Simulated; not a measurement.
# Au2Pb4, PBE: a self-consistent calculation at fixed positions

Program: an electronic-structure code (development build), plane waves with its own PAW datasets. The cell is a known structure type with other elements put in, then strained and with its atoms displaced. It was generated, and needn't be a real material.

## Input

Lengths are in Å, energies in eV and positions fractional. Keys for the starting density, mixing and convergence are left out.

```yaml
crystal:
  lattice:
    - [-0.057966, 4.084482, -0.062229]
    - [6.463399, -2.13409, -0.013136]
    - [1.093227, 0.06826, -5.394952]
  atoms:
    - { symbol: Au, position: [0.220102, 0.467649, 0.69855] }
    - { symbol: Au, position: [0.745401, 0.543173, 0.35275] }
    - { symbol: Pb, position: [0.399649, 0.923047, 0.279642] }
    - { symbol: Pb, position: [0.601641, 0.149083, 0.776913] }
    - { symbol: Pb, position: [0.182936, 0.331255, 0.190442] }
    - { symbol: Pb, position: [0.840142, 0.620539, 0.861401] }
kpoints:
  mp_grid: { grid: [5, 3, 4], shift: [0.5, 0.5, 0.5] }
magnetization:
  spin_polarized: false
scf:
  occupations: { method: fermi_dirac }
  lower_state_search: "off"
hamiltonian:
  pseudopotentials: { kind: paw }
  xc: pbe
basis:
  ecutwfc: 420
```

## Result

- Free energy: -73920.7115 eV per cell, -12320.1186 eV per atom (its zero depends on the PAW datasets)
- Energy extrapolated to zero smearing: -73920.6746 eV per cell
- Valence electrons: 94
- k-points at the start of the run: 30
- Spin: not polarised

Electrons near each atom are the smooth valence density's integral over a sphere (radii in Å: Au 1.40, Pb 1.40). The spheres may overlap, only waves up to 11 Å⁻¹ are summed, and the values aren't ionic charges.

| Atom | Electrons |
|---|---|
| Au 1 | 18.33 |
| Au 2 | 18.12 |
| Pb 3 | 12.02 |
| Pb 4 | 12.13 |
| Pb 5 | 12.28 |
| Pb 6 | 12.44 |

Long-wave Fourier components of the smooth valence density, as its integral over the cell times exp(-iG·r), in electrons:

| h k l | d, Å | Re | Im |
|---|---|---|---|
| 0 1 0 | 6.295 | -29.6 | -5.11 |
| 0 0 1 | 5.385 | -3.76 | 0.59 |
| 0 1 1 | 4.585 | 11.4 | -8.89 |
| 1 -1 0 | 3.922 | -6.46 | -5.19 |
| 1 0 0 | 3.845 | -3.93 | -0.32 |
| 0 1 -1 | 3.730 | 1.01 | 3.43 |
| 1 0 1 | 3.275 | 3.78 | 2.55 |
| 1 -1 -1 | 3.224 | 8.76 | 6.13 |
| 0 2 0 | 3.147 | 20.0 | -3.69 |
| 1 -1 1 | 3.120 | -7.30 | -5.36 |
| 1 0 -1 | 3.001 | 2.92 | -2.86 |
| 0 2 1 | 3.000 | 3.71 | -2.88 |
| 1 -2 0 | 2.977 | -31.6 | -0.87 |
| 1 1 0 | 2.877 | -24.2 | -0.92 |

This state isn't known to be the ground state.
